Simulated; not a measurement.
# Cu6S8P2, PBE: a self-consistent calculation at fixed positions

Program: an electronic-structure code (development build), plane waves with its own PAW datasets. The cell is strained, with displaced atoms. It was generated, and needn't be a real material.

## Input

Lengths are in Å, energies in eV and positions fractional. Keys for the starting density, mixing and convergence are left out.

```yaml
crystal:
  lattice:
    - [6.513675, -0.051561, 0.092479]
    - [-0.059303, 7.370534, 0.036569]
    - [0.088471, 0.030417, 6.357739]
  atoms:
    - { symbol: Cu, position: [0.164163, 0.981213, 0.527653] }
    - { symbol: Cu, position: [0.8464, 0.486374, 0.011191] }
    - { symbol: S, position: [0.33748, 0.271153, 0.373063] }
    - { symbol: S, position: [0.675682, 0.264358, 0.871024] }
    - { symbol: S, position: [0.680866, 0.766259, 0.868547] }
    - { symbol: S, position: [0.32287, 0.736283, 0.339474] }
    - { symbol: P, position: [0.830423, 0.976827, 0.982484] }
    - { symbol: P, position: [0.204726, 0.505598, 0.496307] }
    - { symbol: Cu, position: [0.299895, 0.261568, 0.968505] }
    - { symbol: Cu, position: [0.670671, 0.251218, 0.495085] }
    - { symbol: Cu, position: [0.667724, 0.733075, 0.516076] }
    - { symbol: Cu, position: [0.330601, 0.74804, 0.994839] }
    - { symbol: S, position: [0.867394, 0.014473, 0.360139] }
    - { symbol: S, position: [0.165671, 0.505949, 0.841663] }
    - { symbol: S, position: [0.151889, 0.994156, 0.894476] }
    - { symbol: S, position: [0.861795, 0.481185, 0.362954] }
kpoints:
  mp_grid: { grid: [3, 3, 3], shift: [0.5, 0.5, 0.0] }
magnetization:
  spin_polarized: false
scf:
  occupations: { method: fermi_dirac }
  lower_state_search: "off"
hamiltonian:
  pseudopotentials: { kind: paw }
  xc: pbe
basis:
  ecutwfc: 420
```

## Result

- Free energy: -48481.0780 eV per cell, -3030.0674 eV per atom (its zero depends on the PAW datasets)
- Energy extrapolated to zero smearing: -48481.0434 eV per cell
- Valence electrons: 172
- k-points at the start of the run: 14
- Spin: not polarised

Electrons near each atom are the smooth valence density's integral over a sphere (radii in Å: Cu 1.40, S 1.32, P 1.39). The spheres may overlap, only waves up to 11 Å⁻¹ are summed, and the values aren't ionic charges.

| Atom | Electrons |
|---|---|
| Cu 1 | 18.56 |
| Cu 2 | 18.76 |
| S 3 | 5.44 |
| S 4 | 5.32 |
| S 5 | 5.61 |
| S 6 | 5.53 |
| P 7 | 4.84 |
| P 8 | 4.91 |
| Cu 9 | 18.65 |
| Cu 10 | 18.69 |
| Cu 11 | 18.39 |
| Cu 12 | 18.80 |
| S 13 | 5.30 |
| S 14 | 5.52 |
| S 15 | 5.53 |
| S 16 | 5.38 |

Long-wave Fourier components of the smooth valence density, as the integral over the cell of the density times exp(-iG·r), in electrons:

| h k l | d, Å | Re | Im |
|---|---|---|---|
| 0 1 0 | 7.370 | -4.75 | 0.49 |
| 1 0 0 | 6.511 | -6.23 | -2.87 |
| 0 0 1 | 6.356 | 0.76 | 6.50 |
| 1 -1 0 | 4.919 | -0.67 | -19.1 |
| 1 1 0 | 4.841 | 4.74 | -24.5 |
| 0 1 1 | 4.837 | -25.1 | 2.72 |
| 0 1 -1 | 4.789 | -24.5 | -4.95 |
| 1 0 1 | 4.614 | 8.65 | -26.5 |
| 1 0 -1 | 4.485 | -0.30 | -23.6 |
| 1 -1 1 | 3.918 | -12.1 | 13.0 |
| 1 1 1 | 3.903 | -16.8 | -5.75 |
| 1 -1 -1 | 3.863 | -14.8 | -0.41 |
| 1 1 -1 | 3.801 | -17.4 | 1.19 |
| 0 2 0 | 3.685 | -27.1 | 7.56 |

This state isn't known to be the ground state.
